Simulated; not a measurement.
# Ag3Gd4, a composed functional: a self-consistent calculation at fixed positions

Program: an electronic-structure code (development build), plane waves with its own PAW datasets. The cell is a crystal's, with a point defect. It was generated, and needn't be a real material.

## Input

Lengths are in Å, energies in eV and positions fractional. Keys for the starting density, mixing and convergence are left out.

```yaml
crystal:
  lattice:
    - [7.506063, -0.034626, 0.010619]
    - [-0.034626, 7.503416, 0.084415]
    - [0.00531, 0.042207, 3.763387]
  atoms:
    - { symbol: Ag, position: [0.989328, 0.976602, 0.9883] }
    - { symbol: Ag, position: [0.025482, 0.517352, 0.028737] }
    - { symbol: Ag, position: [0.512365, 0.495625, 0.019882] }
    - { symbol: Gd, position: [0.251766, 0.243015, 0.519484] }
    - { symbol: Gd, position: [0.260212, 0.730786, 0.487233] }
    - { symbol: Gd, position: [0.768393, 0.247236, 0.55231] }
    - { symbol: Gd, position: [0.749618, 0.74275, 0.498421] }
kpoints:
  mp_grid: { grid: [3, 3, 5], shift: [0.0, 0.5, 0.0] }
magnetization:
  spin_polarized: false
scf:
  occupations: { method: gaussian, width: 0.0196 }
  lower_state_search: standard
hamiltonian:
  pseudopotentials: { kind: paw }
  xc: { exchange: r2scan, correlation: pbesol }
basis:
  ecutwfc: 500
```

## Result

- Free energy: -60236.6981 eV per cell, -8605.2426 eV per atom (its zero depends on the PAW datasets)
- Energy extrapolated to zero smearing: -60236.6973 eV per cell
- Valence electrons: 129
- k-points at the start of the run: 23
- Spin: not polarised

Electrons near each atom are the smooth valence density's integral over a sphere (radii in Å: Ag 1.40, Gd 1.40). The spheres may overlap, only waves up to 11 Å⁻¹ are summed, and the values aren't ionic charges.

| Atom | Electrons |
|---|---|
| Ag 1 | 18.11 |
| Ag 2 | 18.12 |
| Ag 3 | 18.11 |
| Gd 4 | 15.79 |
| Gd 5 | 15.83 |
| Gd 6 | 15.80 |
| Gd 7 | 15.82 |

Long-wave Fourier components of the smooth valence density, as its integral over the cell times exp(-iG·r), in electrons:

| h k l | d, Å | Re | Im |
|---|---|---|---|
| 1 0 0 | 7.506 | 18.1 | -0.33 |
| 0 1 0 | 7.502 | -19.5 | 3.94 |
| 1 -1 0 | 5.331 | 16.8 | 1.02 |
| 1 1 0 | 5.282 | 16.6 | 5.31 |
| 0 0 1 | 3.763 | -5.31 | 1.03 |
| 2 0 0 | 3.753 | -6.35 | -0.27 |
| 0 2 0 | 3.751 | -6.29 | -3.75 |
| 0 1 1 | 3.394 | -5.85 | 7.92 |
| 2 -1 0 | 3.369 | -13.3 | 5.24 |
| 1 -2 0 | 3.368 | 15.2 | -0.86 |
| 1 0 1 | 3.368 | 9.43 | 1.15 |
| 1 0 -1 | 3.360 | 16.2 | -0.38 |
| 2 1 0 | 3.344 | -10.0 | 11.0 |
| 1 2 0 | 3.343 | 8.92 | -0.05 |

This state isn't known to be the ground state.
